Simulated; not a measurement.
# Bi2CaC2SO7, r2SCAN: a self-consistent calculation at fixed positions

Program: an electronic-structure code (development build), plane waves with its own PAW datasets. The cell is a crystal's, with a point defect. It was generated, and needn't be a real material.

## Input

Lengths are in Å, energies in eV and positions fractional. Keys for the starting density, mixing and convergence are left out.

```yaml
crystal:
  lattice:
    - [0.00077, 3.907272, -0.013638]
    - [3.885885, 0.00077, 0.002904]
    - [1.934966, 1.993273, -11.399744]
  atoms:
    - { symbol: Bi, position: [0.688235, 0.690011, 0.618846] }
    - { symbol: Bi, position: [0.31276, 0.309711, 0.38144] }
    - { symbol: Ca, position: [0.49871, 0.506586, 0.001139] }
    - { symbol: C, position: [0.922679, 0.91941, 0.178431] }
    - { symbol: C, position: [0.093197, 0.087371, 0.821089] }
    - { symbol: S, position: [0.244706, 0.756488, 0.489877] }
    - { symbol: O, position: [0.750839, 0.238337, 0.513031] }
    - { symbol: O, position: [0.650632, 0.940691, 0.124365] }
    - { symbol: O, position: [0.22991, 0.931667, 0.126164] }
    - { symbol: O, position: [0.35315, 0.059533, 0.876043] }
    - { symbol: O, position: [0.768, 0.068907, 0.87553] }
    - { symbol: O, position: [0.855762, 0.846875, 0.302468] }
    - { symbol: O, position: [0.147482, 0.149189, 0.698907] }
kpoints:
  mp_grid: { grid: [5, 5, 2], shift: [0.5, 0.5, 0.5] }
magnetization:
  spin_polarized: false
scf:
  occupations: { method: fermi_dirac, width: 0.0455 }
  lower_state_search: "off"
hamiltonian:
  pseudopotentials: { kind: paw }
  xc: r2scan
total_charge: 1
basis:
  ecutwfc: 500
```

## Result

- Free energy: -32032.9394 eV per cell, -2464.0723 eV per atom (its zero depends on the PAW datasets)
- Energy extrapolated to zero smearing: -32032.9244 eV per cell
- Valence electrons: 95
- k-points at the start of the run: 25
- Spin: not polarised

Electrons near each atom are the smooth valence density's integral over a sphere (radii in Å: Bi 1.40, Ca 1.40, C 1.06, S 1.32, O 0.95). The spheres may overlap, only waves up to 11 Å⁻¹ are summed, and the values aren't ionic charges.

| Atom | Electrons |
|---|---|
| Bi 1 | 12.74 |
| Bi 2 | 12.84 |
| Ca 3 | 8.28 |
| C 4 | 5.54 |
| C 5 | 5.45 |
| S 6 | 5.93 |
| O 7 | 5.66 |
| O 8 | 5.94 |
| O 9 | 6.06 |
| O 10 | 5.99 |
| O 11 | 5.95 |
| O 12 | 5.76 |
| O 13 | 5.78 |

Long-wave Fourier components of the smooth valence density, as its integral over the cell times exp(-iG·r), in electrons:

| h k l | d, Å | Re | Im |
|---|---|---|---|
| 0 0 1 | 11.394 | -6.80 | 0.04 |
| 0 0 2 | 5.697 | 7.31 | -0.40 |
| 1 0 1 | 3.856 | -9.17 | -1.66 |
| 1 0 0 | 3.847 | -8.24 | 1.22 |
| 0 1 0 | 3.832 | 15.8 | -1.18 |
| 0 1 1 | 3.830 | 15.5 | 1.62 |
| 0 0 3 | 3.798 | -0.28 | 0.39 |
| 1 0 2 | 3.484 | -0.68 | 1.70 |
| 1 0 -1 | 3.465 | -0.94 | -1.46 |
| 0 1 -1 | 3.462 | 6.62 | 1.70 |
| 0 1 2 | 3.457 | 7.01 | -1.37 |
| 1 0 3 | 2.977 | -23.7 | -1.55 |
| 0 1 -2 | 2.959 | -28.9 | -1.59 |
| 1 0 -2 | 2.956 | -23.3 | 2.12 |

This state isn't known to be the ground state.
